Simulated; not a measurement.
# Cu2S2Ni2O2, r2SCAN: a self-consistent calculation at fixed positions

Program: an electronic-structure code (development build), plane waves with its own PAW datasets. The cell is a known structure type with other elements put in, at an estimated volume. It was generated, and needn't be a real material.

## Input

Lengths are in Å, energies in eV and positions fractional. Keys for the starting density, mixing and convergence are left out.

```yaml
crystal:
  lattice:
    - [3.857241, 0.0, 0.0]
    - [0.0, 3.857241, 0.0]
    - [0.0, 0.0, 8.724941]
  atoms:
    - { symbol: Cu, position: [0.75, 0.25, 0.5] }
    - { symbol: Cu, position: [0.25, 0.75, 0.5] }
    - { symbol: S, position: [0.25, 0.25, 0.3442] }
    - { symbol: S, position: [0.75, 0.75, 0.6558] }
    - { symbol: Ni, position: [0.25, 0.75, 0.0] }
    - { symbol: Ni, position: [0.75, 0.25, 0.0] }
    - { symbol: O, position: [0.25, 0.25, 0.9256] }
    - { symbol: O, position: [0.75, 0.75, 0.0744] }
kpoints:
  mp_grid: { grid: [5, 5, 2], shift: [0.5, 0.5, 0.5] }
magnetization:
  spin_polarized: false
scf:
  occupations: { method: methfessel_paxton, width: 0.0169 }
  lower_state_search: "off"
hamiltonian:
  pseudopotentials: { kind: paw }
  xc: r2scan
basis:
  ecutwfc: 500
```

## Result

- Free energy: -27898.2978 eV per cell, -3487.2872 eV per atom (its zero depends on the PAW datasets)
- Energy extrapolated to zero smearing: -27898.2974 eV per cell
- Valence electrons: 98
- k-points at the start of the run: 6
- Spin: not polarised

Electrons near each atom are the smooth valence density's integral over a sphere (radii in Å: Cu 1.40, S 1.32, Ni 1.38, O 0.95). The spheres may overlap, only waves up to 11 Å⁻¹ are summed, and the values aren't ionic charges.

| Atom | Electrons |
|---|---|
| Cu 1 | 18.65 |
| Cu 2 | 18.65 |
| S 3 | 5.30 |
| S 4 | 5.30 |
| Ni 5 | 17.53 |
| Ni 6 | 17.53 |
| O 7 | 5.57 |
| O 8 | 5.57 |

Long-wave Fourier components of the smooth valence density, as its integral over the cell times exp(-iG·r), in electrons:

| h k l | d, Å | Re | Im |
|---|---|---|---|
| 0 0 1 | 8.725 | 2.21 | 0.00 |
| 0 0 2 | 4.362 | 66.8 | 0.00 |
| 0 1 1 | 3.528 | -1.01 | 0.00 |
| 0 1 -1 | 3.528 | 1.01 | 0.00 |
| 1 0 1 | 3.528 | -1.01 | 0.00 |
| 1 0 -1 | 3.528 | 1.01 | 0.00 |
| 0 0 3 | 2.908 | 4.03 | 0.00 |
| 0 1 2 | 2.890 | 11.4 | 0.00 |
| 0 1 -2 | 2.890 | -11.4 | 0.00 |
| 1 0 2 | 2.890 | 11.4 | 0.00 |
| 1 0 -2 | 2.890 | -11.4 | 0.00 |
| 1 1 0 | 2.728 | 41.0 | 0.00 |
| 1 -1 0 | 2.728 | -41.0 | 0.00 |
| 1 1 1 | 2.603 | -6.84 | 0.00 |

This state isn't known to be the ground state.
